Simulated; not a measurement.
# Ge4Ba4Pt4, a composed functional: a self-consistent calculation at fixed positions

Program: an electronic-structure code (development build), plane waves with its own PAW datasets. The cell is strained, with displaced atoms. It was generated, and needn't be a real material.

## Input

Lengths are in Å, energies in eV and positions fractional. Keys for the starting density, mixing and convergence are left out.

```yaml
crystal:
  lattice:
    - [6.757636, -0.023956, 0.008511]
    - [-0.023956, 6.720705, -0.011874]
    - [0.008511, -0.011874, 6.747248]
  atoms:
    - { symbol: Ge, position: [0.810829, 0.872801, 0.861355] }
    - { symbol: Ge, position: [0.67699, 0.14461, 0.347692] }
    - { symbol: Ge, position: [0.333345, 0.655828, 0.159457] }
    - { symbol: Ge, position: [0.161821, 0.329825, 0.645684] }
    - { symbol: Ba, position: [0.125556, 0.130853, 0.144091] }
    - { symbol: Ba, position: [0.356671, 0.846026, 0.613578] }
    - { symbol: Ba, position: [0.603416, 0.348982, 0.853505] }
    - { symbol: Ba, position: [0.864103, 0.629712, 0.367451] }
    - { symbol: Pt, position: [0.414055, 0.4332, 0.420441] }
    - { symbol: Pt, position: [0.096301, 0.598852, 0.894771] }
    - { symbol: Pt, position: [0.893626, 0.093186, 0.597014] }
    - { symbol: Pt, position: [0.635032, 0.93634, 0.098775] }
kpoints:
  mp_grid: { grid: [3, 3, 3], shift: [0.0, 0.0, 0.0] }
magnetization:
  spin_polarized: false
scf:
  occupations: { method: fermi_dirac, width: 0.018 }
  lower_state_search: "off"
hamiltonian:
  pseudopotentials: { kind: paw }
  xc:
    exchange: { pbe: { weight: 1.0, kappa: 0.732, mu: 0.2466 } }
    correlation: lyp
basis:
  ecutwfc: 420
```

## Result

- Free energy: -91297.7520 eV per cell, -7608.1460 eV per atom (its zero depends on the PAW datasets)
- Energy extrapolated to zero smearing: -91297.7500 eV per cell
- Valence electrons: 168
- k-points at the start of the run: 14
- Spin: not polarised

Electrons near each atom are the smooth valence density's integral over a sphere (radii in Å: Ge 1.40, Ba 1.40, Pt 1.40). The spheres may overlap, only waves up to 11 Å⁻¹ are summed, and the values aren't ionic charges.

| Atom | Electrons |
|---|---|
| Ge 1 | 13.85 |
| Ge 2 | 13.60 |
| Ge 3 | 13.17 |
| Ge 4 | 13.27 |
| Ba 5 | 7.40 |
| Ba 6 | 7.42 |
| Ba 7 | 7.42 |
| Ba 8 | 7.40 |
| Pt 9 | 17.16 |
| Pt 10 | 17.05 |
| Pt 11 | 17.26 |
| Pt 12 | 17.54 |

Long-wave Fourier components of the smooth valence density, as its integral over the cell times exp(-iG·r), in electrons:

| h k l | d, Å | Re | Im |
|---|---|---|---|
| 1 0 0 | 6.758 | 0.45 | 4.97 |
| 0 0 1 | 6.747 | -3.18 | 0.16 |
| 0 1 0 | 6.721 | 3.77 | -1.26 |
| 1 -1 0 | 4.782 | 0.21 | 45.6 |
| 1 0 1 | 4.781 | 4.56 | 33.7 |
| 0 1 -1 | 4.770 | 2.27 | 34.2 |
| 1 0 -1 | 4.769 | -0.52 | -27.3 |
| 0 1 1 | 4.753 | 7.67 | 32.0 |
| 1 1 0 | 4.748 | 6.57 | 44.6 |
| 1 -1 1 | 3.909 | -14.9 | 7.03 |
| 1 -1 -1 | 3.894 | -16.0 | -8.23 |
| 1 1 -1 | 3.885 | -18.3 | 15.8 |
| 1 1 1 | 3.882 | -19.1 | -1.39 |
| 2 0 0 | 3.379 | -12.8 | -2.22 |

This state isn't known to be the ground state.
